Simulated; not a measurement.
# Au4Si4Sm2, PBE: a self-consistent calculation at fixed positions

Program: an electronic-structure code (development build), plane waves with its own PAW datasets. The cell is a known structure type with other elements put in, at an estimated volume. It was generated, and needn't be a real material.

## Input

Lengths are in Å, energies in eV and positions fractional. Keys for the starting density, mixing and convergence are left out.

```yaml
crystal:
  lattice:
    - [0.0, 4.21482728, 0.0]
    - [8.42965456, 0.0, 0.0]
    - [2.10741314, 2.10741314, -5.22069319]
  atoms:
    - { symbol: Au, position: [0.75, 0.125, 0.5], spin: 0.0 }
    - { symbol: Au, position: [0.75, 0.625, 0.5], spin: 0.0 }
    - { symbol: Au, position: [0.25, 0.375, 0.5], spin: 0.0 }
    - { symbol: Au, position: [0.25, 0.875, 0.5], spin: 0.0 }
    - { symbol: Si, position: [0.378, 0.189, 0.244], spin: 0.0 }
    - { symbol: Si, position: [0.378, 0.689, 0.244], spin: 0.0 }
    - { symbol: Si, position: [0.622, 0.311, 0.756], spin: 0.0 }
    - { symbol: Si, position: [0.622, 0.811, 0.756], spin: 0.0 }
    - { symbol: Sm, position: [0.0, 0.0, 0.0], spin: 5.0 }
    - { symbol: Sm, position: [0.0, 0.5, 0.0], spin: -5.0 }
kpoints:
  mp_grid: { grid: [5, 3, 4], shift: [0.5, 0.5, 0.0] }
magnetization:
  spin_polarized: true
scf:
  occupations: { method: fermi_dirac }
hamiltonian:
  pseudopotentials: { kind: paw }
  xc: pbe
basis:
  ecutwfc: 420
```

## Result

- Free energy: -71635.0045 eV per cell, -7163.5004 eV per atom (its zero depends on the PAW datasets)
- Energy extrapolated to zero smearing: -71634.7506 eV per cell
- Valence electrons: 124
- k-points at the start of the run: 31
- Spin: collinear
- Total spin moment of the cell: about 0.0 μB

Electrons near each atom are the smooth valence density's integral over a sphere (radii in Å: Au 1.40, Si 1.40, Sm 1.40). The spheres may overlap, only waves up to 11 Å⁻¹ are summed, and the values aren't ionic charges. The spin moments are the program's own, from other spheres that don't overlap.

| Atom | Electrons | Spin moment, μB |
|---|---|---|
| Au 1 | 18.13 | 0.00 |
| Au 2 | 18.13 | 0.00 |
| Au 3 | 18.13 | 0.00 |
| Au 4 | 18.13 | 0.00 |
| Si 5 | 3.62 | 0.00 |
| Si 6 | 3.62 | 0.00 |
| Si 7 | 3.62 | 0.00 |
| Si 8 | 3.62 | 0.00 |
| Sm 9 | 13.74 | 5.59 |
| Sm 10 | 13.74 | -5.59 |

Long-wave Fourier components of the smooth valence density, as its integral over the cell times exp(-iG·r), in electrons:

| h k l | d, Å | Re | Im |
|---|---|---|---|
| 0 0 1 | 5.221 | -38.2 | 0.00 |
| 0 2 0 | 3.908 | 16.1 | 0.00 |
| 1 0 0 | 3.908 | 16.1 | 0.00 |
| 1 0 1 | 3.908 | 16.1 | 0.00 |
| 0 2 1 | 3.908 | 16.1 | 0.00 |
| 1 2 1 | 2.980 | -25.1 | 0.00 |
| 1 -2 0 | 2.980 | -25.1 | 0.00 |
| 0 2 -1 | 2.684 | 17.4 | 0.00 |
| 1 0 2 | 2.684 | 17.4 | 0.00 |
| 1 0 -1 | 2.684 | 17.4 | 0.00 |
| 0 2 2 | 2.684 | 17.4 | 0.00 |
| 0 0 2 | 2.610 | 53.0 | 0.00 |
| 1 2 0 | 2.588 | 55.3 | 0.00 |
| 1 -2 1 | 2.588 | 55.3 | 0.00 |

This state isn't known to be the ground state. An open f shell has many self-consistent states, and a run often ends in a higher one.
